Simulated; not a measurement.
# Y2Fe2H6, r2SCAN: a self-consistent calculation at fixed positions

Program: an electronic-structure code (development build), plane waves with its own PAW datasets. The cell is a known structure type with other elements put in, at an estimated volume. It was generated, and needn't be a real material.

## Input

Lengths are in Å, energies in eV and positions fractional. Keys for the starting density, mixing and convergence are left out.

```yaml
crystal:
  lattice:
    - [2.685378, 1.550402, 4.351912]
    - [-2.685378, 1.550402, 4.351912]
    - [0.0, -3.100804, 4.351912]
  atoms:
    - { symbol: "Y", position: [0.25, 0.25, 0.25] }
    - { symbol: "Y", position: [0.75, 0.75, 0.75] }
    - { symbol: Fe, position: [0.0, 0.0, 0.0] }
    - { symbol: Fe, position: [0.5, 0.5, 0.5] }
    - { symbol: H, position: [0.30786, 0.19204, 0.75] }
    - { symbol: H, position: [0.75, 0.30786, 0.19204] }
    - { symbol: H, position: [0.19204, 0.75, 0.30786] }
    - { symbol: H, position: [0.69214, 0.80796, 0.25] }
    - { symbol: H, position: [0.25, 0.69214, 0.80796] }
    - { symbol: H, position: [0.80796, 0.25, 0.69214] }
kpoints:
  mp_grid: { grid: [4, 4, 4], shift: [0.0, 0.0, 0.0] }
magnetization:
  spin_polarized: false
scf:
  occupations: { method: fermi_dirac }
  lower_state_search: "off"
hamiltonian:
  pseudopotentials: { kind: paw }
  xc: r2scan
basis:
  ecutwfc: 500
```

## Result

- Free energy: -16787.7516 eV per cell, -1678.7752 eV per atom (its zero depends on the PAW datasets)
- Energy extrapolated to zero smearing: -16787.6391 eV per cell
- Valence electrons: 60
- k-points at the start of the run: 14
- Spin: not polarised

Electrons near each atom are the smooth valence density's integral over a sphere (radii in Å: Y 1.40, Fe 1.40, H 0.66). The spheres may overlap, only waves up to 11 Å⁻¹ are summed, and the values aren't ionic charges.

| Atom | Electrons |
|---|---|
| Y 1 | 8.72 |
| Y 2 | 8.72 |
| Fe 3 | 15.63 |
| Fe 4 | 15.63 |
| H 5 | 0.64 |
| H 6 | 0.64 |
| H 7 | 0.64 |
| H 8 | 0.64 |
| H 9 | 0.64 |
| H 10 | 0.64 |

Long-wave Fourier components of the smooth valence density, as its integral over the cell times exp(-iG·r), in electrons:

| h k l | d, Å | Re | Im |
|---|---|---|---|
| 0 1 1 | 3.788 | 14.1 | 0.00 |
| 1 1 0 | 3.788 | 14.1 | 0.00 |
| 1 0 1 | 3.788 | 14.1 | 0.00 |
| 1 0 -1 | 2.685 | 29.1 | 0.00 |
| 0 1 -1 | 2.685 | 29.1 | 0.00 |
| 1 -1 0 | 2.685 | 29.1 | 0.00 |
| 1 1 2 | 2.672 | 29.3 | 0.00 |
| 1 2 1 | 2.672 | 29.3 | 0.00 |
| 2 1 1 | 2.672 | 29.3 | 0.00 |
| 0 1 2 | 2.285 | -1.48 | 0.00 |
| 2 1 0 | 2.285 | 1.47 | 0.00 |
| 0 2 1 | 2.285 | 1.47 | 0.00 |
| 1 0 2 | 2.285 | 1.47 | 0.00 |
| 1 2 0 | 2.285 | -1.48 | 0.00 |

This state isn't known to be the ground state.
